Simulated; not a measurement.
# BrPb2O4Li, r2SCAN: a self-consistent calculation at fixed positions

Program: an electronic-structure code (development build), plane waves with its own PAW datasets. The cell is a crystal's, with a point defect. It was generated, and needn't be a real material.

## Input

Lengths are in Å, energies in eV and positions fractional. Keys for the starting density, mixing and convergence are left out.

```yaml
crystal:
  lattice:
    - [3.855481, 0.015732, -0.052764]
    - [0.015732, 3.701197, 0.050922]
    - [-0.124147, 0.119812, 8.890268]
  atoms:
    - { symbol: Br, position: [0.989764, 0.042315, 0.499023] }
    - { symbol: Pb, position: [0.489337, 0.505637, 0.745846] }
    - { symbol: O, position: [0.497288, 0.5083, 0.269473] }
    - { symbol: Li, position: [0.999494, 0.989264, 0.996142] }
    - { symbol: O, position: [0.531773, 0.002612, 0.860753] }
    - { symbol: O, position: [0.993546, 0.488956, 0.859809] }
    - { symbol: Pb, position: [0.479634, 0.008884, 0.14293] }
    - { symbol: O, position: [0.007211, 0.504237, 0.181803] }
kpoints:
  mp_grid: { grid: [5, 5, 2], shift: [0.0, 0.5, 0.5] }
magnetization:
  spin_polarized: false
scf:
  occupations: { method: fermi_dirac }
  lower_state_search: "off"
hamiltonian:
  pseudopotentials: { kind: paw }
  xc: r2scan
total_charge: -2
basis:
  ecutwfc: 500
```

## Result

- Free energy: -29092.0258 eV per cell, -3636.5032 eV per atom (its zero depends on the PAW datasets)
- Energy extrapolated to zero smearing: -29091.9674 eV per cell
- Valence electrons: 64
- k-points at the start of the run: 25
- Spin: not polarised

Electrons near each atom are the smooth valence density's integral over a sphere (radii in Å: Br 1.40, Pb 1.40, O 0.95, Li 1.40). The spheres may overlap, only waves up to 11 Å⁻¹ are summed, and the values aren't ionic charges.

| Atom | Electrons |
|---|---|
| Br 1 | 6.21 |
| Pb 2 | 12.34 |
| O 3 | 5.60 |
| Li 4 | 3.47 |
| O 5 | 5.79 |
| O 6 | 5.73 |
| Pb 7 | 12.25 |
| O 8 | 5.50 |

Long-wave Fourier components of the smooth valence density, as its integral over the cell times exp(-iG·r), in electrons:

| h k l | d, Å | Re | Im |
|---|---|---|---|
| 0 0 1 | 8.885 | 13.1 | 0.79 |
| 0 0 2 | 4.443 | -15.8 | -2.33 |
| 1 0 0 | 3.854 | -11.9 | -0.63 |
| 0 1 0 | 3.700 | -4.11 | -1.12 |
| 1 0 -1 | 3.572 | -2.69 | 1.15 |
| 1 0 1 | 3.501 | -5.49 | -1.61 |
| 0 1 1 | 3.449 | 2.71 | -5.31 |
| 0 1 -1 | 3.383 | 2.71 | 6.18 |
| 0 0 3 | 2.962 | -17.5 | -0.81 |
| 1 0 -2 | 2.952 | 17.1 | -2.58 |
| 0 1 2 | 2.882 | 17.2 | -5.13 |
| 1 0 2 | 2.872 | 12.3 | 4.17 |
| 0 1 -2 | 2.806 | 16.7 | 3.06 |
| 1 1 0 | 2.681 | -4.30 | -0.01 |

This state isn't known to be the ground state.
